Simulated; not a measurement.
# Cu9Er3, a composed functional: a self-consistent calculation at fixed positions

Program: an electronic-structure code (development build), plane waves with its own PAW datasets. The cell is a known structure type with other elements put in, then strained and with its atoms displaced. It was generated, and needn't be a real material.

## Input

Lengths are in Å, energies in eV and positions fractional. Keys for the starting density, mixing and convergence are left out.

```yaml
crystal:
  lattice:
    - [5.284296, -0.018064, 0.069233]
    - [-2.657792, 4.557031, -0.072937]
    - [-2.536581, 1.454229, 8.40454]
  atoms:
    - { symbol: Cu, position: [0.506056, 0.49746, 0.502283] }
    - { symbol: Cu, position: [0.576714, 0.421423, 0.227256] }
    - { symbol: Cu, position: [0.590095, 0.933642, 0.240679] }
    - { symbol: Cu, position: [0.080555, 0.419623, 0.237033] }
    - { symbol: Cu, position: [0.416846, 0.583356, 0.761299] }
    - { symbol: Cu, position: [0.921483, 0.576843, 0.767438] }
    - { symbol: Cu, position: [0.419078, 0.080264, 0.767554] }
    - { symbol: Er, position: [0.997159, 0.999645, 0.002101] }
    - { symbol: Er, position: [0.142829, 0.854293, 0.431791] }
    - { symbol: Er, position: [0.863045, 0.155103, 0.567294] }
    - { symbol: Cu, position: [0.334599, 0.674972, 2.1e-05] }
    - { symbol: Cu, position: [0.677963, 0.340862, 0.997396] }
kpoints:
  mp_grid: { grid: [4, 4, 2], shift: [0.0, 0.0, 0.5] }
magnetization:
  spin_polarized: false
scf:
  occupations: { method: cold, width: 0.2922 }
  lower_state_search: "off"
hamiltonian:
  pseudopotentials: { kind: paw }
  xc:
    exchange: { pbe: { weight: 1.0, kappa: 1.058, mu: 0.1895 } }
    correlation: lda
basis:
  ecutwfc: 420
```

## Result

- Free energy: -96209.6944 eV per cell, -8017.4745 eV per atom (its zero depends on the PAW datasets)
- Energy extrapolated to zero smearing: -96209.6482 eV per cell
- Valence electrons: 237
- k-points at the start of the run: 16
- Spin: not polarised

Electrons near each atom are the smooth valence density's integral over a sphere (radii in Å: Cu 1.40, Er 1.40). The spheres may overlap, only waves up to 11 Å⁻¹ are summed, and the values aren't ionic charges.

| Atom | Electrons |
|---|---|
| Cu 1 | 18.47 |
| Cu 2 | 18.60 |
| Cu 3 | 18.57 |
| Cu 4 | 18.58 |
| Cu 5 | 18.59 |
| Cu 6 | 18.60 |
| Cu 7 | 18.59 |
| Er 8 | 20.00 |
| Er 9 | 20.15 |
| Er 10 | 20.14 |
| Cu 11 | 18.64 |
| Cu 12 | 18.65 |

Long-wave Fourier components of the smooth valence density, as its integral over the cell times exp(-iG·r), in electrons:

| h k l | d, Å | Re | Im |
|---|---|---|---|
| 0 0 1 | 8.449 | 11.8 | 0.19 |
| 1 0 0 | 4.495 | -20.8 | 1.21 |
| 0 1 0 | 4.489 | -23.5 | -1.22 |
| 1 -1 -1 | 4.484 | -23.7 | 0.20 |
| 1 -1 0 | 4.352 | -10.8 | -0.23 |
| 1 0 -1 | 4.268 | -10.3 | 1.58 |
| 0 1 1 | 4.258 | -9.57 | -0.84 |
| 0 0 2 | 4.224 | -7.17 | 0.01 |
| 0 1 -1 | 3.724 | 0.87 | 2.48 |
| 1 0 1 | 3.724 | 1.16 | 0.37 |
| 1 -1 -2 | 3.659 | -0.57 | 1.58 |
| 1 -1 1 | 3.453 | 3.26 | -2.06 |
| 1 0 -2 | 3.365 | 4.13 | 0.57 |
| 0 1 2 | 3.357 | 0.54 | 3.76 |

This state isn't known to be the ground state.
